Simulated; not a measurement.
# La2V2O8, r2SCAN: a self-consistent calculation at fixed positions

Program: an electronic-structure code (development build), plane waves with its own PAW datasets. The cell is a known structure type with other elements put in, at an estimated volume. It was generated, and needn't be a real material.

## Input

Lengths are in Å, energies in eV and positions fractional. Keys for the starting density, mixing and convergence are left out.

```yaml
crystal:
  lattice:
    - [-3.6080509, 3.6080509, 3.20796584]
    - [3.6080509, -3.6080509, 3.20796584]
    - [3.6080509, 3.6080509, -3.20796584]
  atoms:
    - { symbol: La, position: [0.875, 0.125, 0.75] }
    - { symbol: La, position: [0.125, 0.875, 0.25] }
    - { symbol: V, position: [0.625, 0.375, 0.25] }
    - { symbol: V, position: [0.375, 0.625, 0.75] }
    - { symbol: O, position: [0.6416, 0.2053, 0.4363] }
    - { symbol: O, position: [0.2053, 0.269, 0.5637] }
    - { symbol: O, position: [0.269, 0.2053, 0.0637] }
    - { symbol: O, position: [0.2053, 0.6416, 0.9363] }
    - { symbol: O, position: [0.3584, 0.7947, 0.5637] }
    - { symbol: O, position: [0.7947, 0.3584, 0.0637] }
    - { symbol: O, position: [0.731, 0.7947, 0.9363] }
    - { symbol: O, position: [0.7947, 0.731, 0.4363] }
kpoints:
  mp_grid: { grid: [4, 4, 4], shift: [0.5, 0.5, 0.5] }
magnetization:
  spin_polarized: false
scf:
  occupations: { method: fermi_dirac }
  lower_state_search: "off"
hamiltonian:
  pseudopotentials: { kind: paw }
  xc: r2scan
basis:
  ecutwfc: 500
```

## Result

- Free energy: -22929.9003 eV per cell, -1910.8250 eV per atom (its zero depends on the PAW datasets)
- Energy extrapolated to zero smearing: -22929.9003 eV per cell
- Valence electrons: 96
- k-points at the start of the run: 11
- Spin: not polarised

Electrons near each atom are the smooth valence density's integral over a sphere (radii in Å: La 1.40, V 1.40, O 0.95). The spheres may overlap, only waves up to 11 Å⁻¹ are summed, and the values aren't ionic charges.

| Atom | Electrons |
|---|---|
| La 1 | 8.34 |
| La 2 | 8.34 |
| V 3 | 14.55 |
| V 4 | 14.55 |
| O 5 | 5.77 |
| O 6 | 5.77 |
| O 7 | 5.77 |
| O 8 | 5.77 |
| O 9 | 5.77 |
| O 10 | 5.77 |
| O 11 | 5.77 |
| O 12 | 5.77 |

Long-wave Fourier components of the smooth valence density, as its integral over the cell times exp(-iG·r), in electrons:

| h k l | d, Å | Re | Im |
|---|---|---|---|
| 0 1 -1 | 4.795 | 6.89 | 0.00 |
| 1 0 0 | 4.795 | -6.89 | 0.00 |
| 1 0 -1 | 4.795 | -6.89 | 0.00 |
| 0 1 0 | 4.795 | -6.89 | 0.00 |
| 1 -1 1 | 3.608 | -34.8 | 0.00 |
| 1 -1 -1 | 3.608 | 34.8 | 0.00 |
| 1 -2 1 | 2.883 | 15.8 | 0.00 |
| 0 1 1 | 2.883 | -15.8 | 0.00 |
| 0 1 -2 | 2.883 | 15.8 | 0.00 |
| 1 0 1 | 2.883 | 15.8 | 0.00 |
| 1 0 -2 | 2.883 | 15.8 | 0.00 |
| 1 -2 0 | 2.883 | 15.8 | 0.00 |
| 2 -1 0 | 2.883 | 15.8 | 0.00 |
| 2 -1 -1 | 2.883 | -15.8 | 0.00 |

This state isn't known to be the ground state.
